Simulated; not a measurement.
# Ca4Ga4Pt4, r2SCAN: a self-consistent calculation at fixed positions

Program: an electronic-structure code (development build), plane waves with its own PAW datasets. The cell is strained, with displaced atoms. It was generated, and needn't be a real material.

## Input

Lengths are in Å, energies in eV and positions fractional. Keys for the starting density, mixing and convergence are left out.

```yaml
crystal:
  lattice:
    - [7.477799, -0.024187, -0.28255]
    - [-0.014912, 4.346479, -0.140263]
    - [-0.298715, -0.240528, 7.983735]
  atoms:
    - { symbol: Ca, position: [0.002599, 0.259644, 0.684474] }
    - { symbol: Ca, position: [0.493349, 0.759541, 0.19114] }
    - { symbol: Ca, position: [0.502875, 0.241773, 0.802402] }
    - { symbol: Ca, position: [0.997018, 0.7532, 0.306637] }
    - { symbol: Ga, position: [0.167992, 0.26626, 0.069599] }
    - { symbol: Ga, position: [0.330194, 0.75666, 0.593347] }
    - { symbol: Ga, position: [0.666845, 0.239252, 0.413276] }
    - { symbol: Ga, position: [0.828516, 0.727136, 0.909984] }
    - { symbol: Pt, position: [0.301168, 0.259559, 0.405342] }
    - { symbol: Pt, position: [0.196753, 0.751998, 0.897767] }
    - { symbol: Pt, position: [0.802053, 0.26803, 0.096697] }
    - { symbol: Pt, position: [0.695968, 0.748801, 0.603011] }
kpoints:
  mp_grid: { grid: [3, 4, 3], shift: [0.0, 0.0, 0.5] }
magnetization:
  spin_polarized: false
scf:
  occupations: { method: gaussian, width: 0.0614 }
  lower_state_search: "off"
hamiltonian:
  pseudopotentials: { kind: paw }
  xc: r2scan
basis:
  ecutwfc: 500
```

## Result

- Free energy: -72605.8919 eV per cell, -6050.4910 eV per atom (its zero depends on the PAW datasets)
- Energy extrapolated to zero smearing: -72605.8851 eV per cell
- Valence electrons: 164
- k-points at the start of the run: 19
- Spin: not polarised

Electrons near each atom are the smooth valence density's integral over a sphere (radii in Å: Ca 1.40, Ga 1.40, Pt 1.40). The spheres may overlap, only waves up to 11 Å⁻¹ are summed, and the values aren't ionic charges.

| Atom | Electrons |
|---|---|
| Ca 1 | 8.43 |
| Ca 2 | 8.39 |
| Ca 3 | 8.42 |
| Ca 4 | 8.41 |
| Ga 5 | 12.03 |
| Ga 6 | 12.08 |
| Ga 7 | 12.04 |
| Ga 8 | 12.05 |
| Pt 9 | 16.98 |
| Pt 10 | 17.04 |
| Pt 11 | 17.00 |
| Pt 12 | 17.02 |

Long-wave Fourier components of the smooth valence density, as the integral over the cell of the density times exp(-iG·r), in electrons:

| h k l | d, Å | Re | Im |
|---|---|---|---|
| 0 0 1 | 7.955 | 0.10 | 2.93 |
| 1 0 0 | 7.462 | -0.18 | -0.23 |
| 1 0 -1 | 5.659 | 23.1 | 0.17 |
| 1 0 1 | 5.248 | 24.7 | 0.09 |
| 0 1 0 | 4.340 | -3.33 | 0.04 |
| 0 0 2 | 3.977 | 16.6 | -0.09 |
| 0 1 -1 | 3.915 | 23.5 | -0.01 |
| 1 -1 0 | 3.768 | -3.03 | -0.92 |
| 1 1 0 | 3.735 | -2.78 | -1.21 |
| 2 0 0 | 3.731 | -36.1 | -0.62 |
| 0 1 1 | 3.713 | -29.2 | 0.65 |
| 1 0 -2 | 3.625 | -13.2 | -2.48 |
| 1 1 -1 | 3.507 | 5.92 | -1.55 |
| 2 0 -1 | 3.480 | -2.79 | 1.44 |

This state isn't known to be the ground state.
